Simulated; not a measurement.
# Co2Sb2S2, r2SCAN +U: a self-consistent calculation at fixed positions

Program: an electronic-structure code (development build), plane waves with its own PAW datasets. The cell matches entry 9004093 of the Crystallography Open Database, at 0.961 times its volume per atom.

## Input

Lengths are in Å, energies in eV and positions fractional. Keys for the starting density, mixing and convergence are left out.

```yaml
crystal:
  lattice:
    - [4.80937196, 0.0, 0.0]
    - [0.0, 5.7755889, 0.0]
    - [0.0, 0.0, 3.5608894]
  atoms:
    - { symbol: Co, position: [0.2806, 0.0, 0.0], spin: 3.0 }
    - { symbol: Co, position: [0.7194, 0.5, 0.5], spin: -3.0 }
    - { symbol: Sb, position: [0.0412, 0.374, 0.0], spin: 0.0 }
    - { symbol: Sb, position: [0.9588, 0.874, 0.5], spin: 0.0 }
    - { symbol: S, position: [0.454, 0.6337, 0.0], spin: 0.0 }
    - { symbol: S, position: [0.546, 0.1337, 0.5], spin: 0.0 }
kpoints:
  mp_grid: { grid: [4, 3, 5], shift: [0.0, 0.0, 0.5] }
magnetization:
  spin_polarized: true
scf:
  occupations: { method: methfessel_paxton, width: 0.0717 }
hamiltonian:
  pseudopotentials: { kind: paw }
  xc: r2scan
  hubbard: { projectors: atomic, sites: [{ species: Co, l: d, u_eff: 4.59 }] }
basis:
  ecutwfc: 500
```

## Result

- Free energy: -25069.9505 eV per cell, -4178.3251 eV per atom (its zero depends on the PAW datasets)
- Energy extrapolated to zero smearing: -25069.9504 eV per cell
- Valence electrons: 76
- k-points at the start of the run: 31 (the crystal's symmetry wasn't imposed)
- Spin: collinear
- Total spin moment of the cell: about 0.0 μB

Electrons near each atom are the smooth valence density's integral over a sphere (radii in Å: Co 1.39, Sb 1.40, S 1.32). The spheres may overlap, only waves up to 11 Å⁻¹ are summed, and the values aren't ionic charges. The spin moments are the program's own, from other spheres that don't overlap.

| Atom | Electrons | Spin moment, μB |
|---|---|---|
| Co 1 | 17.23 | 0.95 |
| Co 2 | 17.23 | -0.95 |
| Sb 3 | 13.29 | 0.08 |
| Sb 4 | 13.29 | -0.08 |
| S 5 | 5.52 | 0.00 |
| S 6 | 5.52 | 0.00 |

Long-wave Fourier components of the smooth valence density, as its integral over the cell times exp(-iG·r), in electrons:

| h k l | d, Å | Re | Im |
|---|---|---|---|
| 1 0 0 | 4.809 | 8.84 | 0.00 |
| 1 1 0 | 3.696 | -2.28 | -22.3 |
| 1 -1 0 | 3.696 | 2.28 | -22.3 |
| 0 1 1 | 3.031 | 9.46 | -8.79 |
| 0 1 -1 | 3.031 | 9.46 | -8.79 |
| 0 2 0 | 2.888 | 24.2 | 12.3 |
| 1 0 1 | 2.862 | 0.00 | -30.1 |
| 1 0 -1 | 2.862 | 0.00 | -30.1 |
| 1 1 1 | 2.564 | -12.3 | -13.2 |
| 1 1 -1 | 2.564 | -12.3 | -13.2 |
| 1 -1 1 | 2.564 | -12.3 | 13.2 |
| 1 -1 -1 | 2.564 | -12.3 | 13.2 |
| 1 2 0 | 2.476 | -4.06 | 17.7 |
| 1 -2 0 | 2.476 | -4.06 | -17.7 |

This state isn't known to be the ground state.
